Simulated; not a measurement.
# Ir4Ce2, PBE: a self-consistent calculation at fixed positions

Program: an electronic-structure code (development build), plane waves with its own PAW datasets. The cell is a known structure type with other elements put in, at an estimated volume. It was generated, and needn't be a real material.

## Input

Lengths are in Å, energies in eV and positions fractional. Keys for the starting density, mixing and convergence are left out.

```yaml
crystal:
  lattice:
    - [0.0, 3.875152, 3.875152]
    - [3.875152, 0.0, 3.875152]
    - [3.875152, 3.875152, 0.0]
  atoms:
    - { symbol: Ir, position: [0.625, 0.625, 0.625] }
    - { symbol: Ir, position: [0.125, 0.625, 0.625] }
    - { symbol: Ir, position: [0.625, 0.625, 0.125] }
    - { symbol: Ir, position: [0.625, 0.125, 0.625] }
    - { symbol: Ce, position: [0.0, 0.0, 0.0] }
    - { symbol: Ce, position: [0.25, 0.25, 0.25] }
kpoints:
  mp_grid: { grid: [4, 4, 4], shift: [0.0, 0.0, 0.0] }
magnetization:
  spin_polarized: false
scf:
  occupations: { method: fermi_dirac }
  lower_state_search: "off"
hamiltonian:
  pseudopotentials: { kind: paw }
  xc: pbe
basis:
  ecutwfc: 420
```

## Result

- Free energy: -60897.0479 eV per cell, -10149.5080 eV per atom (its zero depends on the PAW datasets)
- Energy extrapolated to zero smearing: -60896.8727 eV per cell
- Valence electrons: 92
- k-points at the start of the run: 8
- Spin: not polarised

Electrons near each atom are the smooth valence density's integral over a sphere (radii in Å: Ir 1.40, Ce 1.40). The spheres may overlap, only waves up to 11 Å⁻¹ are summed, and the values aren't ionic charges.

| Atom | Electrons |
|---|---|
| Ir 1 | 15.99 |
| Ir 2 | 15.99 |
| Ir 3 | 15.99 |
| Ir 4 | 15.99 |
| Ce 5 | 9.40 |
| Ce 6 | 9.40 |

Long-wave Fourier components of the smooth valence density, as its integral over the cell times exp(-iG·r), in electrons:

| h k l | d, Å | Re | Im |
|---|---|---|---|
| 0 0 1 | 4.475 | -11.2 | 11.2 |
| 0 1 0 | 4.475 | -11.2 | 11.2 |
| 1 0 0 | 4.475 | -11.2 | 11.2 |
| 1 1 1 | 4.475 | -11.2 | -11.2 |
| 0 1 -1 | 2.740 | 7.49 | 0.00 |
| 1 0 -1 | 2.740 | 7.49 | 0.00 |
| 1 1 2 | 2.740 | 7.49 | 0.00 |
| 1 2 1 | 2.740 | 7.49 | 0.00 |
| 1 -1 0 | 2.740 | 7.49 | 0.00 |
| 2 1 1 | 2.740 | 7.49 | 0.00 |
| 0 1 2 | 2.337 | 13.0 | 13.0 |
| 0 2 1 | 2.337 | 13.0 | 13.0 |
| 1 0 2 | 2.337 | 13.0 | 13.0 |
| 1 1 -1 | 2.337 | 13.0 | -13.0 |

This state isn't known to be the ground state.
